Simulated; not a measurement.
# PtK2Cl6, a composed functional: a self-consistent calculation at fixed positions

Program: an electronic-structure code (development build), plane waves with its own PAW datasets. The cell matches entry 2105519 of the Crystallography Open Database, at 0.965 times its volume per atom.

## Input

Lengths are in Å, energies in eV and positions fractional. Keys for the starting density, mixing and convergence are left out.

```yaml
crystal:
  lattice:
    - [0.0, 4.81913779, 4.81913779]
    - [4.81913779, 0.0, 4.81913779]
    - [4.81913779, 4.81913779, 0.0]
  atoms:
    - { symbol: Pt, position: [0.0, 0.0, 0.0] }
    - { symbol: K, position: [0.25, 0.25, 0.25] }
    - { symbol: K, position: [0.75, 0.75, 0.75] }
    - { symbol: Cl, position: [0.76277, 0.23723, 0.23723] }
    - { symbol: Cl, position: [0.23723, 0.76277, 0.23723] }
    - { symbol: Cl, position: [0.23723, 0.76277, 0.76277] }
    - { symbol: Cl, position: [0.76277, 0.23723, 0.76277] }
    - { symbol: Cl, position: [0.23723, 0.23723, 0.76277] }
    - { symbol: Cl, position: [0.76277, 0.76277, 0.23723] }
kpoints:
  mp_grid: { grid: [3, 3, 3], shift: [0.0, 0.0, 0.0] }
magnetization:
  spin_polarized: false
scf:
  occupations: { method: cold, width: 0.0109 }
  lower_state_search: "off"
hamiltonian:
  pseudopotentials: { kind: paw }
  xc:
    exchange: { pbe: { weight: 1.0, kappa: 0.473, mu: 0.1879 } }
    correlation: pbe
basis:
  ecutwfc: 420
```

## Result

- Free energy: -21937.7636 eV per cell, -2437.5293 eV per atom (its zero depends on the PAW datasets)
- Energy extrapolated to zero smearing: -21937.7636 eV per cell
- Valence electrons: 78
- k-points at the start of the run: 4
- Spin: not polarised

Electrons near each atom are the smooth valence density's integral over a sphere (radii in Å: Pt 1.40, K 1.40, Cl 1.28). The spheres may overlap, only waves up to 11 Å⁻¹ are summed, and the values aren't ionic charges.

| Atom | Electrons |
|---|---|
| Pt 1 | 17.37 |
| K 2 | 7.80 |
| K 3 | 7.80 |
| Cl 4 | 6.25 |
| Cl 5 | 6.25 |
| Cl 6 | 6.25 |
| Cl 7 | 6.25 |
| Cl 8 | 6.25 |
| Cl 9 | 6.25 |

Long-wave Fourier components of the smooth valence density, as its integral over the cell times exp(-iG·r), in electrons:

| h k l | d, Å | Re | Im |
|---|---|---|---|
| 1 1 1 | 5.565 | 17.9 | 0.00 |
| 0 0 1 | 5.565 | 17.9 | 0.00 |
| 0 1 0 | 5.565 | 17.9 | 0.00 |
| 1 0 0 | 5.565 | 17.9 | 0.00 |
| 0 1 1 | 4.819 | 11.5 | 0.00 |
| 1 0 1 | 4.819 | 11.5 | 0.00 |
| 1 1 0 | 4.819 | 11.5 | 0.00 |
| 1 2 1 | 3.408 | 14.9 | 0.00 |
| 2 1 1 | 3.408 | 14.9 | 0.00 |
| 0 1 -1 | 3.408 | 14.9 | 0.00 |
| 1 0 -1 | 3.408 | 14.9 | 0.00 |
| 1 1 2 | 3.408 | 14.9 | 0.00 |
| 1 -1 0 | 3.408 | 14.9 | 0.00 |
| 0 1 2 | 2.906 | 9.88 | 0.00 |

This state isn't known to be the ground state.
